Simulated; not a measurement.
# Ho4O4Cl4, r2SCAN: a self-consistent calculation at fixed positions

Program: an electronic-structure code (development build), plane waves with its own PAW datasets. The cell is strained, with displaced atoms. It was generated, and needn't be a real material.

## Input

Lengths are in Å, energies in eV and positions fractional. Keys for the starting density, mixing and convergence are left out.

```yaml
crystal:
  lattice:
    - [7.5252, 0.375729, -0.212923]
    - [0.187864, 4.14765, -0.000449]
    - [-0.180545, -0.000762, 6.399528]
  atoms:
    - { symbol: Ho, position: [0.993561, 0.516015, 0.144641] }
    - { symbol: Ho, position: [0.515228, 0.498061, 0.172238] }
    - { symbol: Ho, position: [0.260225, 0.004362, 0.83958] }
    - { symbol: Ho, position: [0.751909, 0.996972, 0.827917] }
    - { symbol: O, position: [0.999564, 0.995041, 0.004613] }
    - { symbol: O, position: [0.506054, 0.991211, 0.017974] }
    - { symbol: O, position: [0.238427, 0.51067, 0.014683] }
    - { symbol: O, position: [0.755662, 0.522684, 0.00056] }
    - { symbol: Cl, position: [0.996036, 0.505762, 0.629197] }
    - { symbol: Cl, position: [0.495846, 0.509438, 0.642973] }
    - { symbol: Cl, position: [0.247602, 0.015499, 0.393721] }
    - { symbol: Cl, position: [0.762159, 0.998651, 0.347641] }
kpoints:
  mp_grid: { grid: [3, 4, 3], shift: [0.0, 0.5, 0.5] }
magnetization:
  spin_polarized: false
scf:
  occupations: { method: fermi_dirac, width: 0.0139 }
  lower_state_search: standard
hamiltonian:
  pseudopotentials: { kind: paw }
  xc: r2scan
basis:
  ecutwfc: 500
```

## Result

- Free energy: -51944.6750 eV per cell, -4328.7229 eV per atom (its zero depends on the PAW datasets)
- Energy extrapolated to zero smearing: -51944.6428 eV per cell
- Valence electrons: 136
- k-points at the start of the run: 18
- Spin: not polarised

Electrons near each atom are the smooth valence density's integral over a sphere (radii in Å: Ho 1.40, O 0.95, Cl 1.28). The spheres may overlap, only waves up to 11 Å⁻¹ are summed, and the values aren't ionic charges.

| Atom | Electrons |
|---|---|
| Ho 1 | 19.28 |
| Ho 2 | 18.92 |
| Ho 3 | 18.93 |
| Ho 4 | 18.96 |
| O 5 | 5.79 |
| O 6 | 5.78 |
| O 7 | 5.77 |
| O 8 | 5.85 |
| Cl 9 | 6.27 |
| Cl 10 | 6.28 |
| Cl 11 | 6.27 |
| Cl 12 | 6.30 |

Long-wave Fourier components of the smooth valence density, as its integral over the cell times exp(-iG·r), in electrons:

| h k l | d, Å | Re | Im |
|---|---|---|---|
| 1 0 0 | 7.492 | 0.34 | 2.81 |
| 0 0 1 | 6.392 | 45.3 | 0.08 |
| 1 0 -1 | 5.004 | 0.05 | 1.04 |
| 1 0 1 | 4.732 | 3.86 | 2.08 |
| 0 1 0 | 4.133 | 0.16 | 2.86 |
| 1 1 0 | 3.774 | -2.59 | -0.22 |
| 2 0 0 | 3.746 | -0.14 | 0.90 |
| 1 -1 0 | 3.482 | 0.64 | -3.26 |
| 0 1 1 | 3.477 | -0.70 | 39.6 |
| 0 1 -1 | 3.465 | -1.96 | -35.0 |
| 2 0 -1 | 3.314 | 4.66 | 36.2 |
| 1 1 -1 | 3.286 | -3.68 | 2.03 |
| 1 1 1 | 3.215 | -2.96 | -1.75 |
| 0 0 2 | 3.196 | -7.75 | -3.38 |

This state isn't known to be the ground state.
